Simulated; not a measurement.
# Pd5Ce, PBE: a self-consistent calculation at fixed positions

Program: an electronic-structure code (development build), plane waves with its own PAW datasets. The cell is strained, with displaced atoms. It was generated, and needn't be a real material.

## Input

Lengths are in Å, energies in eV and positions fractional. Keys for the starting density, mixing and convergence are left out.

```yaml
crystal:
  lattice:
    - [2.815129, 4.628366, 0.059915]
    - [-2.629866, 4.521404, -0.033223]
    - [0.072406, 0.01198, 4.299153]
  atoms:
    - { symbol: Pd, position: [0.303977, 0.380776, 0.988875] }
    - { symbol: Pd, position: [0.695256, 0.663604, 0.986855] }
    - { symbol: Ce, position: [0.031656, 0.954333, 0.026275] }
    - { symbol: Pd, position: [0.499597, 0.524082, 0.516194] }
    - { symbol: Pd, position: [0.526594, 0.994066, 0.429197] }
    - { symbol: Pd, position: [0.007024, 0.493209, 0.491872] }
kpoints:
  mp_grid: { grid: [4, 4, 4], shift: [0.0, 0.0, 0.5] }
magnetization:
  spin_polarized: false
scf:
  occupations: { method: fermi_dirac }
  lower_state_search: "off"
hamiltonian:
  pseudopotentials: { kind: paw }
  xc: pbe
basis:
  ecutwfc: 420
```

## Result

- Free energy: -41442.0424 eV per cell, -6907.0071 eV per atom (its zero depends on the PAW datasets)
- Energy extrapolated to zero smearing: -41441.8897 eV per cell
- Valence electrons: 102
- k-points at the start of the run: 32
- Spin: not polarised

Electrons near each atom are the smooth valence density's integral over a sphere (radii in Å: Pd 1.40, Ce 1.40). The spheres may overlap, only waves up to 11 Å⁻¹ are summed, and the values aren't ionic charges.

| Atom | Electrons |
|---|---|
| Pd 1 | 17.52 |
| Pd 2 | 17.56 |
| Ce 3 | 9.31 |
| Pd 4 | 17.48 |
| Pd 5 | 17.48 |
| Pd 6 | 17.50 |

Long-wave Fourier components of the smooth valence density, as its integral over the cell times exp(-iG·r), in electrons:

| h k l | d, Å | Re | Im |
|---|---|---|---|
| 1 0 0 | 4.759 | -17.2 | 0.21 |
| 0 1 0 | 4.595 | -25.9 | 6.96 |
| 1 1 0 | 4.572 | -22.5 | 2.54 |
| 0 0 1 | 4.297 | -5.85 | -4.49 |
| 1 0 1 | 3.241 | 8.26 | -0.43 |
| 0 1 -1 | 3.180 | 2.75 | 9.61 |
| 1 0 -1 | 3.140 | 6.87 | -4.10 |
| 1 1 1 | 3.139 | 4.32 | 7.71 |
| 1 1 -1 | 3.124 | 2.44 | -2.68 |
| 0 1 1 | 3.099 | 2.45 | -5.84 |
| 1 -1 0 | 2.720 | 12.6 | 5.86 |
| 2 1 0 | 2.705 | 13.3 | -4.28 |
| 1 2 0 | 2.615 | 12.8 | 0.11 |
| 2 0 0 | 2.379 | 15.4 | -4.97 |

This state isn't known to be the ground state.
